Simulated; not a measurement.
# Mn2Fe4O8, a composed functional: a self-consistent calculation at fixed positions

Program: an electronic-structure code (development build), plane waves with its own PAW datasets. The cell matches entry 1010131 of the Crystallography Open Database, at 0.983 times its volume per atom.

## Input

Lengths are in Å, energies in eV and positions fractional. Keys for the starting density, mixing and convergence are left out.

```yaml
crystal:
  lattice:
    - [0.0, 4.2337128, 4.2337128]
    - [4.2337128, 0.0, 4.2337128]
    - [4.2337128, 4.2337128, 0.0]
  atoms:
    - { symbol: Mn, position: [0.0, 0.0, 0.0] }
    - { symbol: Mn, position: [0.25, 0.25, 0.25] }
    - { symbol: Fe, position: [0.625, 0.625, 0.625] }
    - { symbol: Fe, position: [0.125, 0.625, 0.625] }
    - { symbol: Fe, position: [0.625, 0.625, 0.125] }
    - { symbol: Fe, position: [0.625, 0.125, 0.625] }
    - { symbol: O, position: [0.375, 0.375, 0.375] }
    - { symbol: O, position: [0.375, 0.875, 0.875] }
    - { symbol: O, position: [0.375, 0.375, 0.875] }
    - { symbol: O, position: [0.875, 0.375, 0.875] }
    - { symbol: O, position: [0.875, 0.375, 0.375] }
    - { symbol: O, position: [0.875, 0.875, 0.875] }
    - { symbol: O, position: [0.375, 0.875, 0.375] }
    - { symbol: O, position: [0.875, 0.875, 0.375] }
kpoints:
  mp_grid: { grid: [4, 4, 4], shift: [0.0, 0.0, 0.0] }
magnetization:
  spin_polarized: false
scf:
  occupations: { method: fermi_dirac, width: 0.093 }
  lower_state_search: "off"
hamiltonian:
  pseudopotentials: { kind: paw }
  xc: { exchange: { pbe: 0.16, slater: 0.84 }, correlation: pbe }
basis:
  ecutwfc: 420
```

## Result

- Free energy: -29677.2262 eV per cell, -2119.8019 eV per atom (its zero depends on the PAW datasets)
- Energy extrapolated to zero smearing: -29676.8491 eV per cell
- Valence electrons: 142
- k-points at the start of the run: 8
- Spin: not polarised

Electrons near each atom are the smooth valence density's integral over a sphere (radii in Å: Mn 1.40, Fe 1.40, O 0.95). The spheres may overlap, only waves up to 11 Å⁻¹ are summed, and the values aren't ionic charges.

| Atom | Electrons |
|---|---|
| Mn 1 | 15.69 |
| Mn 2 | 15.69 |
| Fe 3 | 15.67 |
| Fe 4 | 15.67 |
| Fe 5 | 15.67 |
| Fe 6 | 15.67 |
| O 7 | 5.56 |
| O 8 | 5.56 |
| O 9 | 5.56 |
| O 10 | 5.56 |
| O 11 | 5.56 |
| O 12 | 5.56 |
| O 13 | 5.56 |
| O 14 | 5.56 |

Long-wave Fourier components of the smooth valence density, as its integral over the cell times exp(-iG·r), in electrons:

| h k l | d, Å | Re | Im |
|---|---|---|---|
| 0 0 1 | 4.889 | -6.80 | 6.80 |
| 0 1 0 | 4.889 | -6.80 | 6.80 |
| 1 0 0 | 4.889 | -6.80 | 6.80 |
| 1 1 1 | 4.889 | -6.80 | -6.80 |
| 0 1 -1 | 2.994 | 20.5 | 0.00 |
| 1 0 -1 | 2.994 | 20.5 | 0.00 |
| 1 1 2 | 2.994 | 20.5 | 0.00 |
| 1 2 1 | 2.994 | 20.5 | 0.00 |
| 1 -1 0 | 2.994 | 20.5 | 0.00 |
| 2 1 1 | 2.994 | 20.5 | 0.00 |
| 1 1 -1 | 2.553 | 23.8 | -23.8 |
| 1 2 0 | 2.553 | 23.8 | 23.8 |
| 2 1 0 | 2.553 | 23.8 | 23.8 |
| 2 2 1 | 2.553 | 23.8 | -23.8 |

This state isn't known to be the ground state.
